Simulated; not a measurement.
# SnTl2Cl5, PBE0: a self-consistent calculation at fixed positions

Program: an electronic-structure code (development build), plane waves with its own PAW datasets. The cell is a crystal's, with a point defect. It was generated, and needn't be a real material.

## Input

Lengths are in Å, energies in eV and positions fractional. Keys for the starting density, mixing and convergence are left out.

```yaml
crystal:
  lattice:
    - [-0.043774, 5.011188, 4.955558]
    - [5.106923, -0.135337, 5.047122]
    - [5.05049, 5.046318, -0.078904]
  atoms:
    - { symbol: Sn, position: [0.975868, 0.991285, 0.01657] }
    - { symbol: Tl, position: [0.22344, 0.252219, 0.272854] }
    - { symbol: Tl, position: [0.732905, 0.738112, 0.758691] }
    - { symbol: Cl, position: [0.794514, 0.238161, 0.240247] }
    - { symbol: Cl, position: [0.238964, 0.729991, 0.777246] }
    - { symbol: Cl, position: [0.782419, 0.222408, 0.738523] }
    - { symbol: Cl, position: [0.232722, 0.236979, 0.721416] }
    - { symbol: Cl, position: [0.736643, 0.765803, 0.241306] }
kpoints:
  mp_grid: { grid: [2, 2, 2], shift: [0, 0, 0] }
magnetization:
  spin_polarized: false
scf:
  occupations: { method: fermi_dirac }
hamiltonian:
  pseudopotentials: { kind: paw }
  xc: pbe0
total_charge: 1
basis:
  ecutwfc: 420
```

## Result

The hybrid ran on the mesh above. Its free energy and density were then corrected to a 3×3×3 mesh, by adding the change that a PBE run showed between the two meshes.

- Free energy: -34329.4034 eV per cell, -4291.1754 eV per atom (its zero depends on the PAW datasets)
- Valence electrons: 74
- k-points at the start of the run: 8
- Spin: not polarised

Electrons near each atom are the smooth valence density's integral over a sphere (radii in Å: Sn 1.40, Tl 1.40, Cl 1.28). The spheres may overlap, only waves up to 11 Å⁻¹ are summed, and the values aren't ionic charges.

| Atom | Electrons |
|---|---|
| Sn 1 | 12.09 |
| Tl 2 | 11.06 |
| Tl 3 | 11.04 |
| Cl 4 | 6.16 |
| Cl 5 | 6.13 |
| Cl 6 | 6.21 |
| Cl 7 | 6.15 |
| Cl 8 | 6.20 |

Long-wave Fourier components of the smooth valence density, as its integral over the cell times exp(-iG·r), in electrons:

| h k l | d, Å | Re | Im |
|---|---|---|---|
| 0 1 0 | 5.973 | 12.4 | -5.50 |
| 0 0 1 | 5.887 | 10.8 | 4.92 |
| 1 0 0 | 5.831 | 15.3 | 7.38 |
| 1 1 1 | 5.765 | 13.3 | 7.73 |
| 0 1 1 | 5.100 | -3.86 | 2.86 |
| 1 0 1 | 5.093 | 7.25 | 1.15 |
| 1 1 0 | 5.039 | -3.74 | -2.23 |
| 0 1 -1 | 3.644 | 20.8 | 5.47 |
| 1 -1 0 | 3.640 | 21.6 | 7.07 |
| 1 2 1 | 3.588 | 12.4 | 1.97 |
| 1 0 -1 | 3.581 | 11.7 | 5.51 |
| 1 1 2 | 3.569 | 20.2 | 2.77 |
| 2 1 1 | 3.523 | 20.3 | 2.53 |
| 1 -1 1 | 3.115 | 8.06 | -3.64 |

This state isn't known to be the ground state.
